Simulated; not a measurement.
# Pb2CoTeO6, PBE: a self-consistent calculation at fixed positions

Program: an electronic-structure code (development build), plane waves with its own PAW datasets. The cell is a slab in vacuum. It was generated, and needn't be a real material.

## Input

Lengths are in Å, energies in eV and positions fractional. Keys for the starting density, mixing and convergence are left out.

```yaml
crystal:
  lattice:
    - [9.741201, 0.0, 0.0]
    - [1.589943, 5.319293, 0.0]
    - [0.0, 0.0, 15.364671]
  atoms:
    - { symbol: Pb, position: [0.061757, 0.626175, 0.060956] }
    - { symbol: Pb, position: [0.346032, 0.023963, 0.130538] }
    - { symbol: Co, position: [0.729254, 0.835102, 0.09014] }
    - { symbol: Te, position: [0.440412, 0.466882, 0.02005] }
    - { symbol: O, position: [0.067061, 0.16052, 0.061599] }
    - { symbol: O, position: [0.839132, 0.507987, 0.140542] }
    - { symbol: O, position: [0.353958, 0.508664, 0.126732] }
    - { symbol: O, position: [0.590776, 0.14754, 0.049537] }
    - { symbol: O, position: [0.861544, 0.022248, 0.13879] }
    - { symbol: O, position: [0.570014, 0.638127, 0.058716] }
kpoints:
  mp_grid: { grid: [2, 4, 1], shift: [0.5, 0.0, 0.0] }
magnetization:
  spin_polarized: false
scf:
  occupations: { method: fermi_dirac }
  lower_state_search: "off"
hamiltonian:
  pseudopotentials: { kind: paw }
  xc: pbe
basis:
  ecutwfc: 420
```

## Result

- Free energy: -39309.0995 eV per cell, -3930.9099 eV per atom (its zero depends on the PAW datasets)
- Energy extrapolated to zero smearing: -39308.9013 eV per cell
- Valence electrons: 97
- k-points at the start of the run: 4
- Spin: not polarised

Electrons near each atom are the smooth valence density's integral over a sphere (radii in Å: Pb 1.40, Co 1.39, Te 1.40, O 0.95). The spheres may overlap, only waves up to 11 Å⁻¹ are summed, and the values aren't ionic charges.

| Atom | Electrons |
|---|---|
| Pb 1 | 11.71 |
| Pb 2 | 11.72 |
| Co 3 | 16.43 |
| Te 4 | 14.72 |
| O 5 | 5.30 |
| O 6 | 5.29 |
| O 7 | 5.68 |
| O 8 | 5.58 |
| O 9 | 5.27 |
| O 10 | 5.63 |

Long-wave Fourier components of the smooth valence density, as its integral over the cell times exp(-iG·r), in electrons:

| h k l | d, Å | Re | Im |
|---|---|---|---|
| 0 0 1 | 15.365 | 79.9 | -45.7 |
| 1 0 0 | 9.333 | -12.6 | 3.76 |
| 1 0 1 | 7.977 | -8.16 | 5.05 |
| 1 0 -1 | 7.977 | -15.5 | 0.60 |
| 0 0 2 | 7.682 | 39.6 | -67.5 |
| 1 0 2 | 5.931 | -3.47 | 3.72 |
| 1 0 -2 | 5.931 | -16.3 | -3.37 |
| 1 1 0 | 5.324 | -8.19 | 13.0 |
| 0 1 0 | 5.319 | -4.61 | 11.1 |
| 0 0 3 | 5.122 | 0.36 | -59.6 |
| 1 1 1 | 5.030 | -2.93 | 21.9 |
| 1 1 -1 | 5.030 | -7.03 | 4.33 |
| 0 1 1 | 5.027 | -0.33 | 5.15 |
| 0 1 -1 | 5.027 | -13.1 | 13.5 |

This state isn't known to be the ground state.
